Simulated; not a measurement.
# Ho3Zr4O12, a composed functional: a self-consistent calculation at fixed positions

Program: an electronic-structure code (development build), plane waves with its own PAW datasets. The cell is a crystal's, with a point defect. It was generated, and needn't be a real material.

## Input

Lengths are in Å, energies in eV and positions fractional. Keys for the starting density, mixing and convergence are left out.

```yaml
crystal:
  lattice:
    - [6.056971, 3.587138, -5.240463]
    - [-2.869874, 5.085353, -0.013658]
    - [2.93413, 1.718462, 5.082553]
  atoms:
    - { symbol: Ho, position: [0.248755, 0.488494, 0.99447] }
    - { symbol: Ho, position: [0.741906, 0.009593, 0.499664] }
    - { symbol: Ho, position: [0.240876, 0.010388, 0.502057] }
    - { symbol: Zr, position: [0.994866, 0.990684, 0.003254] }
    - { symbol: Zr, position: [0.507196, 0.482436, 0.513076] }
    - { symbol: Zr, position: [0.988845, 0.499897, 0.504002] }
    - { symbol: Zr, position: [0.494808, 0.005821, 0.999721] }
    - { symbol: O, position: [0.44364, 0.803575, 0.692547] }
    - { symbol: O, position: [0.942253, 0.296048, 0.196788] }
    - { symbol: O, position: [0.252679, 0.405308, 0.482651] }
    - { symbol: O, position: [0.751691, 0.891141, 0.009402] }
    - { symbol: O, position: [0.060813, 0.788408, 0.307486] }
    - { symbol: O, position: [0.555168, 0.30334, 0.812793] }
    - { symbol: O, position: [0.056302, 0.705075, 0.809751] }
    - { symbol: O, position: [0.56066, 0.202716, 0.291777] }
    - { symbol: O, position: [0.248795, 0.104875, 0.995677] }
    - { symbol: O, position: [0.750788, 0.586909, 0.484687] }
    - { symbol: O, position: [0.44323, 0.693754, 0.203909] }
    - { symbol: O, position: [0.933812, 0.187411, 0.68486] }
kpoints:
  mp_grid: { grid: [2, 3, 3], shift: [0.0, 0.0, 0.5] }
magnetization:
  spin_polarized: false
scf:
  occupations: { method: fermi_dirac, width: 0.1465 }
  lower_state_search: "off"
hamiltonian:
  pseudopotentials: { kind: paw }
  xc:
    exchange: { pbe: { weight: 1.0, kappa: 0.471, mu: 0.1246 } }
    correlation: lda
basis:
  ecutwfc: 420
```

## Result

- Free energy: -57283.1571 eV per cell, -3014.9030 eV per atom (its zero depends on the PAW datasets)
- Energy extrapolated to zero smearing: -57281.3911 eV per cell
- Valence electrons: 183
- k-points at the start of the run: 10
- Spin: not polarised

Electrons near each atom are the smooth valence density's integral over a sphere (radii in Å: Ho 1.40, Zr 1.40, O 0.95). The spheres may overlap, only waves up to 11 Å⁻¹ are summed, and the values aren't ionic charges.

| Atom | Electrons |
|---|---|
| Ho 1 | 18.82 |
| Ho 2 | 18.80 |
| Ho 3 | 18.81 |
| Zr 4 | 9.89 |
| Zr 5 | 9.89 |
| Zr 6 | 9.88 |
| Zr 7 | 9.86 |
| O 8 | 5.64 |
| O 9 | 5.56 |
| O 10 | 5.62 |
| O 11 | 5.52 |
| O 12 | 5.66 |
| O 13 | 5.61 |
| O 14 | 5.67 |
| O 15 | 5.67 |
| O 16 | 5.66 |
| O 17 | 5.63 |
| O 18 | 5.61 |
| O 19 | 5.65 |

Long-wave Fourier components of the smooth valence density, as its integral over the cell times exp(-iG·r), in electrons:

| h k l | d, Å | Re | Im |
|---|---|---|---|
| 1 0 0 | 8.763 | 0.13 | -17.8 |
| 0 0 1 | 6.107 | -18.0 | -0.33 |
| 0 1 0 | 5.838 | 17.2 | -4.31 |
| 1 0 -1 | 5.133 | -1.47 | -17.5 |
| 1 1 0 | 4.901 | 1.65 | 18.2 |
| 1 0 1 | 4.896 | 0.71 | -18.4 |
| 1 -1 0 | 4.818 | -0.41 | 13.8 |
| 2 0 0 | 4.382 | -7.00 | -1.85 |
| 0 1 1 | 4.237 | -4.71 | 2.10 |
| 0 1 -1 | 4.204 | -4.65 | 1.12 |
| 1 1 -1 | 3.863 | -2.24 | 16.4 |
| 1 -1 -1 | 3.847 | 1.37 | 14.9 |
| 1 1 1 | 3.783 | -2.40 | 17.9 |
| 1 -1 1 | 3.721 | 2.48 | 15.2 |

This state isn't known to be the ground state.
